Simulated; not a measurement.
# Cu2Yb2Fe4, PBE: a self-consistent calculation at fixed positions

Program: an electronic-structure code (development build), plane waves with its own PAW datasets. The cell is a known structure type with other elements put in, then strained and with its atoms displaced. It was generated, and needn't be a real material.

## Input

Lengths are in Å, energies in eV and positions fractional. Keys for the starting density, mixing and convergence are left out.

```yaml
crystal:
  lattice:
    - [3.524072, 0.047915, -0.018503]
    - [0.047915, 3.453313, -0.036897]
    - [-0.046922, -0.093567, 9.002016]
  atoms:
    - { symbol: Cu, position: [0.778907, 0.296224, 0.4816] }
    - { symbol: Cu, position: [0.270587, 0.739888, 0.505927] }
    - { symbol: Yb, position: [0.216208, 0.202323, 0.231252] }
    - { symbol: Yb, position: [0.744608, 0.703514, 0.769576] }
    - { symbol: Fe, position: [0.794635, 0.27839, 0.013604] }
    - { symbol: Fe, position: [0.242195, 0.773683, 0.983139] }
    - { symbol: Fe, position: [0.785624, 0.743427, 0.347527] }
    - { symbol: Fe, position: [0.27693, 0.232014, 0.670477] }
kpoints:
  mp_grid: { grid: [5, 5, 2], shift: [0.0, 0.0, 0.5] }
magnetization:
  spin_polarized: false
scf:
  occupations: { method: fermi_dirac }
  lower_state_search: "off"
hamiltonian:
  pseudopotentials: { kind: paw }
  xc: pbe
basis:
  ecutwfc: 420
```

## Result

- Free energy: -58754.4168 eV per cell, -7344.3021 eV per atom (its zero depends on the PAW datasets)
- Energy extrapolated to zero smearing: -58754.0528 eV per cell
- Valence electrons: 150
- k-points at the start of the run: 25
- Spin: not polarised

Electrons near each atom are the smooth valence density's integral over a sphere (radii in Å: Cu 1.40, Yb 1.40, Fe 1.40). The spheres may overlap, only waves up to 11 Å⁻¹ are summed, and the values aren't ionic charges.

| Atom | Electrons |
|---|---|
| Cu 1 | 19.57 |
| Cu 2 | 19.35 |
| Yb 3 | 22.53 |
| Yb 4 | 22.52 |
| Fe 5 | 15.84 |
| Fe 6 | 15.83 |
| Fe 7 | 16.59 |
| Fe 8 | 16.05 |

Long-wave Fourier components of the smooth valence density, as its integral over the cell times exp(-iG·r), in electrons:

| h k l | d, Å | Re | Im |
|---|---|---|---|
| 0 0 1 | 9.000 | -16.7 | -0.22 |
| 0 0 2 | 4.500 | 9.13 | 4.71 |
| 1 0 0 | 3.523 | 8.76 | -0.34 |
| 0 1 0 | 3.452 | -4.76 | 0.80 |
| 1 0 -1 | 3.292 | 12.3 | 7.67 |
| 1 0 1 | 3.269 | -6.37 | -9.95 |
| 0 1 -1 | 3.246 | 21.4 | 5.78 |
| 0 1 1 | 3.201 | -12.2 | -9.21 |
| 0 0 3 | 3.000 | 4.79 | -6.46 |
| 1 0 -2 | 2.788 | 28.4 | -2.12 |
| 0 1 -2 | 2.767 | 20.8 | 6.84 |
| 1 0 2 | 2.761 | -24.8 | 4.44 |
| 0 1 2 | 2.712 | -31.8 | -0.75 |
| 1 1 0 | 2.500 | -2.38 | -21.7 |

This state isn't known to be the ground state.
